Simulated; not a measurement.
# Cl4, PBE: a self-consistent calculation at fixed positions

Program: an electronic-structure code (development build), plane waves with its own PAW datasets. The cell is strained, with displaced atoms. It was generated, and needn't be a real material.

## Input

Lengths are in Å, energies in eV and positions fractional. Keys for the starting density, mixing and convergence are left out.

```yaml
crystal:
  lattice:
    - [3.060014, 2.178742, 0.031991]
    - [3.128903, -2.275057, -0.016889]
    - [-0.020038, -0.090674, -8.209652]
  atoms:
    - { symbol: Cl, position: [0.152764, 0.850676, 0.896556] }
    - { symbol: Cl, position: [0.343219, 0.666894, 0.37351] }
    - { symbol: Cl, position: [0.836264, 0.141111, 0.095545] }
    - { symbol: Cl, position: [0.626249, 0.41233, 0.606381] }
kpoints:
  mp_grid: { grid: [5, 5, 3], shift: [0.0, 0.0, 0.0] }
magnetization:
  spin_polarized: false
scf:
  occupations: { method: fermi_dirac }
  lower_state_search: "off"
hamiltonian:
  pseudopotentials: { kind: paw }
  xc: pbe
basis:
  ecutwfc: 420
```

## Result

- Free energy: -4317.4987 eV per cell, -1079.3747 eV per atom (its zero depends on the PAW datasets)
- Energy extrapolated to zero smearing: -4317.4983 eV per cell
- Valence electrons: 28
- k-points at the start of the run: 38
- Spin: not polarised

Electrons near each atom are the smooth valence density's integral over a sphere (radii in Å: Cl 1.28). The spheres may overlap, only waves up to 11 Å⁻¹ are summed, and the values aren't ionic charges.

| Atom | Electrons |
|---|---|
| Cl 1 | 6.06 |
| Cl 2 | 5.99 |
| Cl 3 | 6.05 |
| Cl 4 | 5.99 |

Long-wave Fourier components of the smooth valence density, as its integral over the cell times exp(-iG·r), in electrons:

| h k l | d, Å | Re | Im |
|---|---|---|---|
| 0 0 1 | 8.208 | 0.83 | -0.34 |
| 0 0 2 | 4.104 | 4.06 | 0.28 |
| 0 1 0 | 3.668 | -0.51 | 1.61 |
| 1 0 0 | 3.561 | -0.65 | -0.35 |
| 0 1 1 | 3.368 | 7.85 | -1.40 |
| 0 1 -1 | 3.330 | 7.64 | -0.10 |
| 1 0 -1 | 3.292 | 7.06 | 0.23 |
| 1 0 1 | 3.242 | 6.54 | 0.35 |
| 1 1 0 | 3.093 | 13.6 | -0.63 |
| 1 1 -1 | 2.900 | -0.11 | 1.25 |
| 1 1 1 | 2.889 | 1.05 | 0.84 |
| 0 1 2 | 2.755 | -8.02 | 0.30 |
| 0 0 3 | 2.736 | 1.75 | 0.55 |
| 1 0 -2 | 2.718 | -8.59 | 0.19 |

This state isn't known to be the ground state.
